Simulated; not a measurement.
# Cu2Cl2O2, B3LYP5: a self-consistent calculation at fixed positions

Program: an electronic-structure code (development build), plane waves with its own PAW datasets. The cell is a known structure type with other elements put in, at an estimated volume. It was generated, and needn't be a real material.

## Input

Lengths are in Å, energies in eV and positions fractional. Keys for the starting density, mixing and convergence are left out.

```yaml
crystal:
  lattice:
    - [3.726102, 0.0, 0.0]
    - [0.0, 3.323015, 0.0]
    - [0.0, 0.0, 7.894618]
  atoms:
    - { symbol: Cu, position: [0.0, 0.5, 0.122], spin: 1.0 }
    - { symbol: Cu, position: [0.5, 0.0, 0.878], spin: 1.0 }
    - { symbol: Cl, position: [0.0, 0.0, 0.32], spin: 0.0 }
    - { symbol: Cl, position: [0.5, 0.5, 0.68], spin: 0.0 }
    - { symbol: O, position: [0.0, 0.0, 0.935], spin: 0.0 }
    - { symbol: O, position: [0.5, 0.5, 0.065], spin: 0.0 }
kpoints:
  mp_grid: { grid: [5, 5, 3], shift: [0, 0, 0] }
magnetization:
  spin_polarized: true
scf:
  occupations: { method: cold, width: 0.1719 }
hamiltonian:
  pseudopotentials: { kind: paw }
  xc: b3lyp5
basis:
  ecutwfc: 420
```

## Result

- Free energy: -16557.7066 eV per cell, -2759.6178 eV per atom (its zero depends on the PAW datasets)
- Energy extrapolated to zero smearing: -16557.7066 eV per cell
- Valence electrons: 64
- k-points at the start of the run: 18
- Spin: collinear
- Total spin moment of the cell: about 4.0 μB

Electrons near each atom are the smooth valence density's integral over a sphere (radii in Å: Cu 1.40, Cl 1.28, O 0.95). The spheres may overlap, only waves up to 11 Å⁻¹ are summed, and the values aren't ionic charges. The spin moments are the program's own, from other spheres that don't overlap.

| Atom | Electrons | Spin moment, μB |
|---|---|---|
| Cu 1 | 18.92 | 0.94 |
| Cu 2 | 18.92 | 0.94 |
| Cl 3 | 6.21 | 0.29 |
| Cl 4 | 6.21 | 0.29 |
| O 5 | 5.60 | 0.68 |
| O 6 | 5.60 | 0.68 |

Long-wave Fourier components of the smooth valence density, as its integral over the cell times exp(-iG·r), in electrons:

| h k l | d, Å | Re | Im |
|---|---|---|---|
| 0 0 1 | 7.895 | 31.1 | 0.00 |
| 0 0 2 | 3.947 | 2.08 | 0.00 |
| 1 0 1 | 3.370 | 0.00 | -24.3 |
| 1 0 -1 | 3.370 | 0.00 | 24.3 |
| 0 1 1 | 3.063 | 0.00 | 17.1 |
| 0 1 -1 | 3.063 | 0.00 | -17.1 |
| 1 0 2 | 2.710 | 0.00 | -16.9 |
| 1 0 -2 | 2.710 | 0.00 | 16.9 |
| 0 0 3 | 2.631 | -9.77 | 0.00 |
| 0 1 2 | 2.542 | 0.00 | 36.3 |
| 0 1 -2 | 2.542 | 0.00 | -36.3 |
| 1 1 0 | 2.480 | -13.5 | 0.00 |
| 1 -1 0 | 2.480 | -13.5 | 0.00 |
| 1 1 1 | 2.366 | -13.5 | 0.00 |

This state isn't known to be the ground state.
